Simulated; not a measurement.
# Li6P2O8, r2SCAN: a self-consistent calculation at fixed positions

Program: an electronic-structure code (development build), plane waves with its own PAW datasets. The cell is a slab in vacuum. It was generated, and needn't be a real material.

## Input

Lengths are in Å, energies in eV and positions fractional. Keys for the starting density, mixing and convergence are left out.

```yaml
crystal:
  lattice:
    - [4.98547, 0.0, 0.0]
    - [0.002861, -5.376537, 0.0]
    - [0.0, 0.0, 15.720126]
  atoms:
    - { symbol: Li, position: [0.95675, 0.304997, 0.331806] }
    - { symbol: Li, position: [0.502941, 0.675442, 0.349536] }
    - { symbol: Li, position: [0.007588, 0.296093, 0.147814] }
    - { symbol: Li, position: [0.458178, 0.674444, 0.13853] }
    - { symbol: Li, position: [0.980725, 0.820113, 0.039616] }
    - { symbol: Li, position: [0.493175, 0.14094, 0.23838] }
    - { symbol: P, position: [0.995195, 0.831361, 0.240365] }
    - { symbol: P, position: [0.509118, 0.161198, 0.049324] }
    - { symbol: O, position: [0.885807, 0.698992, 0.320757] }
    - { symbol: O, position: [0.39268, 0.338208, 0.358713] }
    - { symbol: O, position: [0.901616, 0.707775, 0.162318] }
    - { symbol: O, position: [0.392764, 0.322355, 0.139374] }
    - { symbol: O, position: [0.927646, 0.097918, 0.238878] }
    - { symbol: O, position: [0.411549, 0.90611, 0.038504] }
    - { symbol: O, position: [0.827538, 0.202994, 0.049438] }
    - { symbol: O, position: [0.268966, 0.844227, 0.248202] }
kpoints:
  mp_grid: { grid: [4, 4, 1], shift: [0.5, 0.0, 0.0] }
magnetization:
  spin_polarized: false
scf:
  occupations: { method: gaussian, width: 0.1422 }
  lower_state_search: "off"
hamiltonian:
  pseudopotentials: { kind: paw }
  xc: r2scan
basis:
  ecutwfc: 500
```

## Result

- Free energy: -7306.8238 eV per cell, -456.6765 eV per atom (its zero depends on the PAW datasets)
- Energy extrapolated to zero smearing: -7306.7503 eV per cell
- Valence electrons: 76
- k-points at the start of the run: 8
- Spin: not polarised

Electrons near each atom are the smooth valence density's integral over a sphere (radii in Å: Li 1.40, P 1.39, O 0.95). The spheres may overlap, only waves up to 11 Å⁻¹ are summed, and the values aren't ionic charges.

| Atom | Electrons |
|---|---|
| Li 1 | 3.03 |
| Li 2 | 3.13 |
| Li 3 | 3.86 |
| Li 4 | 3.14 |
| Li 5 | 2.64 |
| Li 6 | 3.29 |
| P 7 | 11.55 |
| P 8 | 7.47 |
| O 9 | 5.90 |
| O 10 | 5.41 |
| O 11 | 6.01 |
| O 12 | 5.72 |
| O 13 | 6.07 |
| O 14 | 5.94 |
| O 15 | 5.80 |
| O 16 | 6.16 |

Long-wave Fourier components of the smooth valence density, as the integral over the cell of the density times exp(-iG·r), in electrons:

| h k l | d, Å | Re | Im |
|---|---|---|---|
| 0 0 1 | 15.720 | 20.8 | -54.2 |
| 0 0 2 | 7.860 | -14.9 | -12.6 |
| 0 1 0 | 5.377 | 7.49 | -0.03 |
| 0 0 3 | 5.240 | 9.05 | -2.85 |
| 0 1 1 | 5.087 | 12.0 | -5.83 |
| 0 1 -1 | 5.087 | 6.72 | 0.39 |
| 1 0 0 | 4.986 | 2.19 | -0.83 |
| 1 0 1 | 4.752 | -3.17 | -3.84 |
| 1 0 -1 | 4.752 | -0.29 | 7.21 |
| 0 1 2 | 4.438 | -1.25 | -13.0 |
| 0 1 -2 | 4.438 | 2.94 | -1.22 |
| 1 0 2 | 4.210 | -9.72 | 1.46 |
| 1 0 -2 | 4.210 | -11.2 | 2.73 |
| 0 0 4 | 3.930 | 0.93 | -12.8 |

This state isn't known to be the ground state.
